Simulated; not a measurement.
# GeCNO, PBE: a self-consistent calculation at fixed positions

Program: an electronic-structure code (development build), plane waves with its own PAW datasets. The system is an isolated atom, molecule or cluster in a periodic box.

## Input

Lengths are in Å, energies in eV and positions fractional. Keys for the starting density, mixing and convergence are left out.

```yaml
crystal:
  lattice:
    - [10.710935, 0.0, 0.0]
    - [0.0, 11.257491, 0.0]
    - [0.0, 0.0, 9.200882]
  atoms:
    - { symbol: Ge, position: [0.620834592, 0.503366184, 0.472364193], spin: 1.0 }
    - { symbol: C, position: [0.47734376, 0.417050711, 0.511007761] }
    - { symbol: "N", position: [0.379165408, 0.369119154, 0.527635807] }
    - { symbol: O, position: [0.598381502, 0.630880846, 0.494175505] }
kpoints:
  mp_grid: { grid: [1, 1, 1], shift: [0.0, 0.0, 0.0] }
magnetization:
  spin_polarized: true
scf:
  occupations: { method: fermi_dirac }
hamiltonian:
  pseudopotentials: { kind: paw }
  xc: pbe
basis:
  ecutwfc: 420
```

## Result

- Free energy: -5491.2643 eV per cell, -1372.8161 eV per atom (its zero depends on the PAW datasets)
- Energy extrapolated to zero smearing: -5491.2616 eV per cell
- Valence electrons: 29
- k-points at the start of the run: 1
- Spin: collinear
- Total spin moment of the cell: about 1.0 μB

Electrons near each atom are the smooth valence density's integral over a sphere (radii in Å: Ge 1.40, C 1.06, N 1.02, O 0.95). The spheres may overlap, only waves up to 11 Å⁻¹ are summed, and the values aren't ionic charges. The spin moments are the program's own, from other spheres that don't overlap.

| Atom | Electrons | Spin moment, μB |
|---|---|---|
| Ge 1 | 14.69 | 0.04 |
| C 2 | 4.61 | 0.05 |
| N 3 | 5.10 | 0.01 |
| O 4 | 5.85 | 0.22 |

Long-wave Fourier components of the smooth valence density, as its integral over the cell times exp(-iG·r), in electrons:

| h k l | d, Å | Re | Im |
|---|---|---|---|
| 0 1 0 | 11.258 | -23.9 | -0.78 |
| 1 0 0 | 10.711 | -21.8 | 8.55 |
| 0 0 1 | 9.201 | -27.4 | -1.35 |
| 1 1 0 | 7.760 | 12.5 | -7.78 |
| 1 -1 0 | 7.760 | 23.4 | -8.92 |
| 0 1 1 | 7.124 | 23.6 | 2.17 |
| 0 1 -1 | 7.124 | 21.7 | -0.92 |
| 1 0 1 | 6.979 | 22.9 | -7.29 |
| 1 0 -1 | 6.979 | 18.4 | -9.07 |
| 1 1 1 | 5.932 | -14.5 | 6.17 |
| 1 1 -1 | 5.932 | -9.16 | 8.87 |
| 1 -1 1 | 5.932 | -23.4 | 7.70 |
| 1 -1 -1 | 5.932 | -20.9 | 9.13 |
| 0 2 0 | 5.629 | 12.8 | 1.26 |

This state isn't known to be the ground state.
